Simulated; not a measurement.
# O6NbLaBa2, a composed functional: a self-consistent calculation at fixed positions

Program: an electronic-structure code (development build), plane waves with its own PAW datasets. The cell is strained, with displaced atoms. It was generated, and needn't be a real material.

## Input

Lengths are in Å, energies in eV and positions fractional. Keys for the starting density, mixing and convergence are left out.

```yaml
crystal:
  lattice:
    - [3.295309, 3.132126, 4.210839]
    - [3.150321, -3.103415, 4.293175]
    - [3.134277, 3.249668, -4.14]
  atoms:
    - { symbol: O, position: [0.299445, 0.54373, 0.302447] }
    - { symbol: O, position: [0.69528, 0.455593, 0.708829] }
    - { symbol: Nb, position: [0.490491, 0.485764, 0.984302] }
    - { symbol: La, position: [0.999139, 0.514748, 0.502334] }
    - { symbol: Ba, position: [0.758499, 0.992508, 0.255964] }
    - { symbol: Ba, position: [0.244245, 0.008145, 0.780912] }
    - { symbol: O, position: [0.284882, 0.951776, 0.180724] }
    - { symbol: O, position: [0.208092, 0.542679, 0.819591] }
    - { symbol: O, position: [0.745736, 0.033406, 0.806171] }
    - { symbol: O, position: [0.752905, 0.473781, 0.175445] }
kpoints:
  mp_grid: { grid: [4, 4, 4], shift: [0.5, 0.0, 0.0] }
magnetization:
  spin_polarized: false
scf:
  occupations: { method: fermi_dirac, width: 0.0103 }
  lower_state_search: "off"
hamiltonian:
  pseudopotentials: { kind: paw }
  xc:
    exchange: { pbe: { weight: 1.0, kappa: 0.566, mu: 0.2323 } }
    correlation: lyp
basis:
  ecutwfc: 420
```

## Result

- Free energy: -26120.8151 eV per cell, -2612.0815 eV per atom (its zero depends on the PAW datasets)
- Energy extrapolated to zero smearing: -26120.8151 eV per cell
- Valence electrons: 80
- k-points at the start of the run: 32
- Spin: not polarised

Electrons near each atom are the smooth valence density's integral over a sphere (radii in Å: O 0.95, Nb 1.40, La 1.40, Ba 1.40). The spheres may overlap, only waves up to 11 Å⁻¹ are summed, and the values aren't ionic charges.

| Atom | Electrons |
|---|---|
| O 1 | 5.74 |
| O 2 | 5.75 |
| Nb 3 | 11.97 |
| La 4 | 8.38 |
| Ba 5 | 7.37 |
| Ba 6 | 7.37 |
| O 7 | 5.69 |
| O 8 | 5.70 |
| O 9 | 5.73 |
| O 10 | 5.66 |

Long-wave Fourier components of the smooth valence density, as its integral over the cell times exp(-iG·r), in electrons:

| h k l | d, Å | Re | Im |
|---|---|---|---|
| 1 1 0 | 5.126 | 11.0 | 2.10 |
| 0 1 -1 | 5.061 | -2.92 | -0.24 |
| 1 0 0 | 4.923 | -5.20 | -0.27 |
| 0 0 1 | 4.911 | 9.28 | 1.22 |
| 1 0 1 | 4.529 | -13.1 | -0.66 |
| 0 1 0 | 4.319 | -14.5 | 0.80 |
| 1 1 -1 | 4.171 | 14.1 | -2.13 |
| 1 1 1 | 3.138 | 7.96 | -0.40 |
| 1 -1 1 | 3.114 | 8.77 | -1.06 |
| 2 1 0 | 3.085 | -12.7 | 2.42 |
| 1 2 -1 | 3.079 | -10.3 | -0.97 |
| 0 1 -2 | 3.051 | -9.86 | -0.26 |
| 1 0 -1 | 2.927 | -7.54 | -1.92 |
| 2 1 1 | 2.726 | -10.7 | -1.15 |

This state isn't known to be the ground state.
